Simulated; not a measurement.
# LiNi, r2SCAN: a self-consistent calculation at fixed positions

Program: an electronic-structure code (development build), plane waves with its own PAW datasets. The cell is a known structure type with other elements put in, at an estimated volume. It was generated, and needn't be a real material.

## Input

Lengths are in Å, energies in eV and positions fractional. Keys for the starting density, mixing and convergence are left out.

```yaml
crystal:
  lattice:
    - [0.0, 2.148109, 2.148109]
    - [2.148109, 0.0, 2.148109]
    - [2.148109, 2.148109, 0.0]
  atoms:
    - { symbol: Li, position: [0.0, 0.0, 0.0] }
    - { symbol: Ni, position: [0.5, 0.5, 0.5] }
kpoints:
  mp_grid: { grid: [7, 7, 7], shift: [0.0, 0.0, 0.0] }
magnetization:
  spin_polarized: false
scf:
  occupations: { method: fermi_dirac }
  lower_state_search: "off"
hamiltonian:
  pseudopotentials: { kind: paw }
  xc: r2scan
basis:
  ecutwfc: 500
```

## Result

- Free energy: -6048.9835 eV per cell, -3024.4917 eV per atom (its zero depends on the PAW datasets)
- Energy extrapolated to zero smearing: -6048.9758 eV per cell
- Valence electrons: 21
- k-points at the start of the run: 20
- Spin: not polarised

Electrons near each atom are the smooth valence density's integral over a sphere (radii in Å: Li 1.40, Ni 1.38). The spheres may overlap, only waves up to 11 Å⁻¹ are summed, and the values aren't ionic charges.

| Atom | Electrons |
|---|---|
| Li 1 | 4.34 |
| Ni 2 | 17.63 |

Long-wave Fourier components of the smooth valence density, as its integral over the cell times exp(-iG·r), in electrons:

| h k l | d, Å | Re | Im |
|---|---|---|---|
| 0 0 1 | 2.480 | -10.6 | 0.00 |
| 0 1 0 | 2.480 | -10.6 | 0.00 |
| 1 0 0 | 2.480 | -10.6 | 0.00 |
| 1 1 1 | 2.480 | -10.6 | 0.00 |
| 0 1 1 | 2.148 | 12.6 | 0.00 |
| 1 0 1 | 2.148 | 12.6 | 0.00 |
| 1 1 0 | 2.148 | 12.6 | 0.00 |
| 0 1 -1 | 1.519 | 9.27 | 0.00 |
| 1 0 -1 | 1.519 | 9.27 | 0.00 |
| 1 1 2 | 1.519 | 9.27 | 0.00 |
| 1 2 1 | 1.519 | 9.27 | 0.00 |
| 1 -1 0 | 1.519 | 9.27 | 0.00 |
| 2 1 1 | 1.519 | 9.27 | 0.00 |
| 0 1 2 | 1.295 | -5.38 | 0.00 |

This state isn't known to be the ground state.
